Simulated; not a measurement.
# Tl2Se4Al, r2SCAN with spin-orbit coupling: a self-consistent calculation at fixed positions

Program: an electronic-structure code (development build), plane waves with its own PAW datasets. The cell is a crystal's, with a point defect. It was generated, and needn't be a real material.

## Input

Lengths are in Å, energies in eV and positions fractional. Keys for the starting density, mixing and convergence are left out.

```yaml
crystal:
  lattice:
    - [-0.06359, -0.036569, 6.186262]
    - [4.078111, -4.090789, 3.075762]
    - [4.031632, 3.98072, -3.15751]
  atoms:
    - { symbol: Tl, position: [0.232032, 0.99134, 0.984122] }
    - { symbol: Tl, position: [0.77975, 0.025688, 0.032246] }
    - { symbol: Se, position: [0.664805, 0.514532, 0.841318] }
    - { symbol: Se, position: [0.146497, 0.172795, 0.477678] }
    - { symbol: Se, position: [0.329445, 0.520601, 0.161953] }
    - { symbol: Se, position: [0.798793, 0.840611, 0.464065] }
    - { symbol: Al, position: [0.744356, 0.488429, 0.493977] }
kpoints:
  mp_grid: { grid: [4, 3, 3], shift: [0.5, 0.5, 0.0] }
magnetization:
  noncollinear: true
  spin_orbit: true
scf:
  occupations: { method: fermi_dirac, width: 0.0863 }
hamiltonian:
  pseudopotentials: { kind: paw_fr }
  xc: r2scan
basis:
  ecutwfc: 500
```

## Result

- Free energy: -45291.9271 eV per cell, -6470.2753 eV per atom (its zero depends on the PAW datasets)
- Energy extrapolated to zero smearing: -45291.8172 eV per cell
- Valence electrons: 93
- k-points at the start of the run: 18
- Spin: spinor wavefunctions, with every site's spin moment under 0.01 μB

Electrons near each atom are the smooth valence density's integral over a sphere (radii in Å: Tl 1.40, Se 1.40, Al 1.40). The spheres may overlap, only waves up to 11 Å⁻¹ are summed, and the values aren't ionic charges.

| Atom | Electrons |
|---|---|
| Tl 1 | 11.17 |
| Tl 2 | 11.19 |
| Se 3 | 14.81 |
| Se 4 | 14.89 |
| Se 5 | 14.91 |
| Se 6 | 14.82 |
| Al 7 | 2.16 |

Long-wave Fourier components of the smooth valence density, as its integral over the cell times exp(-iG·r), in electrons:

| h k l | d, Å | Re | Im |
|---|---|---|---|
| 0 1 0 | 5.786 | 5.25 | 1.27 |
| 0 0 1 | 5.629 | 6.26 | -6.45 |
| 1 0 -1 | 4.967 | -0.76 | -0.95 |
| 1 1 -1 | 4.930 | 3.26 | 1.69 |
| 1 0 0 | 4.872 | 1.78 | 3.23 |
| 1 1 0 | 4.869 | 4.57 | -5.07 |
| 0 1 1 | 4.053 | -6.66 | -1.70 |
| 0 1 -1 | 4.016 | -8.53 | 4.37 |
| 1 -1 -1 | 3.167 | -34.8 | -1.79 |
| 1 2 -1 | 3.139 | 35.0 | -4.82 |
| 1 -1 0 | 3.134 | 33.0 | 5.68 |
| 1 2 0 | 3.131 | -28.8 | 0.16 |
| 1 0 -2 | 3.130 | 31.9 | -1.14 |
| 1 1 -2 | 3.112 | -32.7 | 3.51 |

A later search on this cell and these settings reached a lower state, so the state above isn't the ground state.
